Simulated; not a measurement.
# Mn4Si4, r2SCAN: a self-consistent calculation at fixed positions

Program: an electronic-structure code (development build), plane waves with its own PAW datasets. The cell is a slab in vacuum. It was generated, and needn't be a real material.

## Input

Lengths are in Å, energies in eV and positions fractional. Keys for the starting density, mixing and convergence are left out.

```yaml
crystal:
  lattice:
    - [6.442678, 0.0, 0.0]
    - [2.973371, 5.634297, 0.0]
    - [0.0, 0.0, 19.25545103]
  atoms:
    - { symbol: Mn, position: [0.424809, 0.44349, 0.54348947] }
    - { symbol: Mn, position: [0.5764, 0.944546, 0.50138319] }
    - { symbol: Mn, position: [0.915182, 0.603408, 0.54720598] }
    - { symbol: Mn, position: [0.177115, 0.950225, 0.55856656] }
    - { symbol: Si, position: [0.909267, 0.879852, 0.44143344] }
    - { symbol: Si, position: [0.813903, 0.337408, 0.5202082] }
    - { symbol: Si, position: [0.372377, 0.704865, 0.44953516] }
    - { symbol: Si, position: [0.210055, 0.384532, 0.44364108] }
kpoints:
  mp_grid: { grid: [3, 3, 1], shift: [0.0, 0.0, 0.0] }
magnetization:
  spin_polarized: false
scf:
  occupations: { method: fermi_dirac, width: 0.0312 }
  lower_state_search: "off"
hamiltonian:
  pseudopotentials: { kind: paw }
  xc: r2scan
efield:
  axis: 3
  dipole_correction: true
basis:
  ecutwfc: 500
```

## Result

- Free energy: -18155.5511 eV per cell, -2269.4439 eV per atom (its zero depends on the PAW datasets)
- Energy extrapolated to zero smearing: -18155.5337 eV per cell
- Valence electrons: 76
- k-points at the start of the run: 5
- Spin: not polarised

Electrons near each atom are the smooth valence density's integral over a sphere (radii in Å: Mn 1.40, Si 1.40). The spheres may overlap, only waves up to 11 Å⁻¹ are summed, and the values aren't ionic charges.

| Atom | Electrons |
|---|---|
| Mn 1 | 14.38 |
| Mn 2 | 14.29 |
| Mn 3 | 14.43 |
| Mn 4 | 14.00 |
| Si 5 | 3.04 |
| Si 6 | 3.40 |
| Si 7 | 3.13 |
| Si 8 | 2.95 |

Long-wave Fourier components of the smooth valence density, as its integral over the cell times exp(-iG·r), in electrons:

| h k l | d, Å | Re | Im |
|---|---|---|---|
| 0 0 1 | 19.256 | -71.9 | 10.3 |
| 0 0 2 | 9.628 | 60.8 | -19.5 |
| 0 0 3 | 6.418 | -45.3 | 26.5 |
| 1 0 0 | 5.698 | -4.24 | -5.63 |
| 0 1 0 | 5.634 | -0.21 | 12.4 |
| 1 1 0 | 5.486 | -5.79 | 4.18 |
| 1 0 1 | 5.464 | 7.25 | 6.51 |
| 1 0 -1 | 5.464 | 2.31 | 2.92 |
| 0 1 1 | 5.408 | -1.40 | -13.5 |
| 0 1 -1 | 5.408 | 1.49 | -10.0 |
| 1 1 1 | 5.276 | 7.77 | -2.35 |
| 1 1 -1 | 5.276 | 4.56 | -5.94 |
| 1 0 2 | 4.904 | -10.9 | -5.52 |
| 1 0 -2 | 4.904 | -1.63 | 1.07 |

This state isn't known to be the ground state.
